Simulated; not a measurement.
# TeK2Cl6Br, revPBE: a self-consistent calculation at fixed positions

Program: an electronic-structure code (development build), plane waves with its own PAW datasets. The cell is a crystal's, with a point defect. It was generated, and needn't be a real material.

## Input

Lengths are in Å, energies in eV and positions fractional. Keys for the starting density, mixing and convergence are left out.

```yaml
crystal:
  lattice:
    - [0.092869, 7.498714, 0.051874]
    - [7.19425, 0.092869, -0.030654]
    - [3.665235, 3.75911, -5.036376]
  atoms:
    - { symbol: Te, position: [0.009263, 0.976668, 0.013556] }
    - { symbol: K, position: [0.25162, 0.763117, 0.48266] }
    - { symbol: K, position: [0.769931, 0.269134, 0.479126] }
    - { symbol: Cl, position: [0.248396, 0.233791, 0.488792] }
    - { symbol: Cl, position: [0.740452, 0.747753, 0.517015] }
    - { symbol: Cl, position: [0.247235, 0.235533, 0.999878] }
    - { symbol: Cl, position: [0.258936, 0.738043, 0.986926] }
    - { symbol: Cl, position: [0.756303, 0.742686, 0.007086] }
    - { symbol: Cl, position: [0.728394, 0.236164, 0.010523] }
    - { symbol: Br, position: [0.48265, 0.550892, 0.083338] }
kpoints:
  mp_grid: { grid: [3, 3, 4], shift: [0.0, 0.5, 0.0] }
magnetization:
  spin_polarized: false
scf:
  occupations: { method: cold, width: 0.0223 }
  lower_state_search: "off"
hamiltonian:
  pseudopotentials: { kind: paw }
  xc: revpbe
total_charge: 1
basis:
  ecutwfc: 420
```

## Result

- Free energy: -19358.7412 eV per cell, -1935.8741 eV per atom (its zero depends on the PAW datasets)
- Energy extrapolated to zero smearing: -19358.7411 eV per cell
- Valence electrons: 82
- k-points at the start of the run: 19
- Spin: not polarised

Electrons near each atom are the smooth valence density's integral over a sphere (radii in Å: Te 1.40, K 1.40, Cl 1.28, Br 1.40). The spheres may overlap, only waves up to 11 Å⁻¹ are summed, and the values aren't ionic charges.

| Atom | Electrons |
|---|---|
| Te 1 | 13.85 |
| K 2 | 7.77 |
| K 3 | 7.77 |
| Cl 4 | 6.29 |
| Cl 5 | 6.16 |
| Cl 6 | 6.15 |
| Cl 7 | 6.29 |
| Cl 8 | 6.35 |
| Cl 9 | 6.14 |
| Br 10 | 6.39 |

Long-wave Fourier components of the smooth valence density, as its integral over the cell times exp(-iG·r), in electrons:

| h k l | d, Å | Re | Im |
|---|---|---|---|
| 1 0 0 | 6.060 | 7.78 | -1.37 |
| 1 0 1 | 5.977 | 7.23 | 0.21 |
| 0 1 1 | 5.882 | 8.07 | 4.43 |
| 0 1 0 | 5.833 | 8.69 | 3.56 |
| 1 1 1 | 5.257 | 13.7 | -0.74 |
| 1 -1 0 | 5.125 | 14.0 | -1.69 |
| 0 0 1 | 5.046 | 14.1 | -5.14 |
| 2 0 1 | 3.748 | 17.1 | -3.45 |
| 1 1 0 | 3.647 | 16.9 | -2.09 |
| 1 1 2 | 3.634 | 14.6 | -2.88 |
| 1 -1 -1 | 3.625 | 15.5 | 0.58 |
| 0 2 1 | 3.596 | 14.5 | -3.70 |
| 1 -1 1 | 3.567 | 16.3 | -1.79 |
| 2 1 1 | 3.196 | 4.77 | 1.43 |

This state isn't known to be the ground state.
